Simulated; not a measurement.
# Ba3SrCd4As6, r2SCAN: a self-consistent calculation at fixed positions

Program: an electronic-structure code (development build), plane waves with its own PAW datasets. The cell is a crystal's, with a point defect. It was generated, and needn't be a real material.

## Input

Lengths are in Å, energies in eV and positions fractional. Keys for the starting density, mixing and convergence are left out.

```yaml
crystal:
  lattice:
    - [-0.018605, 4.555986, 0.02516]
    - [8.472068, -2.313154, -0.077353]
    - [-0.916851, 2.225586, -10.169713]
  atoms:
    - { symbol: Ba, position: [0.257064, 0.8633, 0.328874] }
    - { symbol: Ba, position: [0.741566, 0.128303, 0.676894] }
    - { symbol: Ba, position: [0.387876, 0.732236, 0.95588] }
    - { symbol: Sr, position: [0.603335, 0.263616, 0.052449] }
    - { symbol: Cd, position: [0.01814, 0.766269, 0.686975] }
    - { symbol: Cd, position: [0.945234, 0.235769, 0.323551] }
    - { symbol: Cd, position: [0.409455, 0.479155, 0.644868] }
    - { symbol: Cd, position: [0.569219, 0.514663, 0.346492] }
    - { symbol: As, position: [0.084163, 0.028819, 0.880119] }
    - { symbol: As, position: [0.929586, 0.979779, 0.10964] }
    - { symbol: As, position: [0.144556, 0.495267, 0.194119] }
    - { symbol: As, position: [0.836288, 0.50634, 0.805133] }
    - { symbol: As, position: [0.383792, 0.225694, 0.454264] }
    - { symbol: As, position: [0.611655, 0.776019, 0.536296] }
kpoints:
  mp_grid: { grid: [4, 2, 2], shift: [0.5, 0.0, 0.0] }
magnetization:
  spin_polarized: false
scf:
  occupations: { method: fermi_dirac }
  lower_state_search: "off"
hamiltonian:
  pseudopotentials: { kind: paw }
  xc: r2scan
basis:
  ecutwfc: 500
```

## Result

- Free energy: -83721.6365 eV per cell, -5980.1169 eV per atom (its zero depends on the PAW datasets)
- Energy extrapolated to zero smearing: -83721.6342 eV per cell
- Valence electrons: 210
- k-points at the start of the run: 8
- Spin: not polarised

Electrons near each atom are the smooth valence density's integral over a sphere (radii in Å: Ba 1.40, Sr 1.40, Cd 1.40, As 1.40). The spheres may overlap, only waves up to 11 Å⁻¹ are summed, and the values aren't ionic charges.

| Atom | Electrons |
|---|---|
| Ba 1 | 7.39 |
| Ba 2 | 7.39 |
| Ba 3 | 7.38 |
| Sr 4 | 7.97 |
| Cd 5 | 18.79 |
| Cd 6 | 18.81 |
| Cd 7 | 18.70 |
| Cd 8 | 18.74 |
| As 9 | 14.14 |
| As 10 | 14.13 |
| As 11 | 14.16 |
| As 12 | 14.14 |
| As 13 | 14.18 |
| As 14 | 14.14 |

Long-wave Fourier components of the smooth valence density, as its integral over the cell times exp(-iG·r), in electrons:

| h k l | d, Å | Re | Im |
|---|---|---|---|
| 0 0 1 | 10.188 | -26.0 | -0.55 |
| 0 1 0 | 8.435 | -20.0 | -1.39 |
| 0 1 -1 | 6.773 | 49.9 | -1.32 |
| 0 1 1 | 6.253 | -8.66 | 2.02 |
| 0 0 2 | 5.094 | -23.0 | 1.67 |
| 0 1 -2 | 4.526 | 5.49 | -1.71 |
| 1 -1 1 | 4.318 | 11.3 | 0.87 |
| 1 0 0 | 4.318 | 10.1 | 1.59 |
| 1 -1 0 | 4.299 | 33.2 | -0.65 |
| 1 0 1 | 4.262 | 29.6 | 2.46 |
| 0 2 0 | 4.217 | 11.5 | 0.18 |
| 0 1 2 | 4.212 | 49.7 | -0.32 |
| 0 2 -1 | 4.014 | 28.4 | -3.17 |
| 0 2 1 | 3.789 | 33.7 | -1.26 |

This state isn't known to be the ground state.
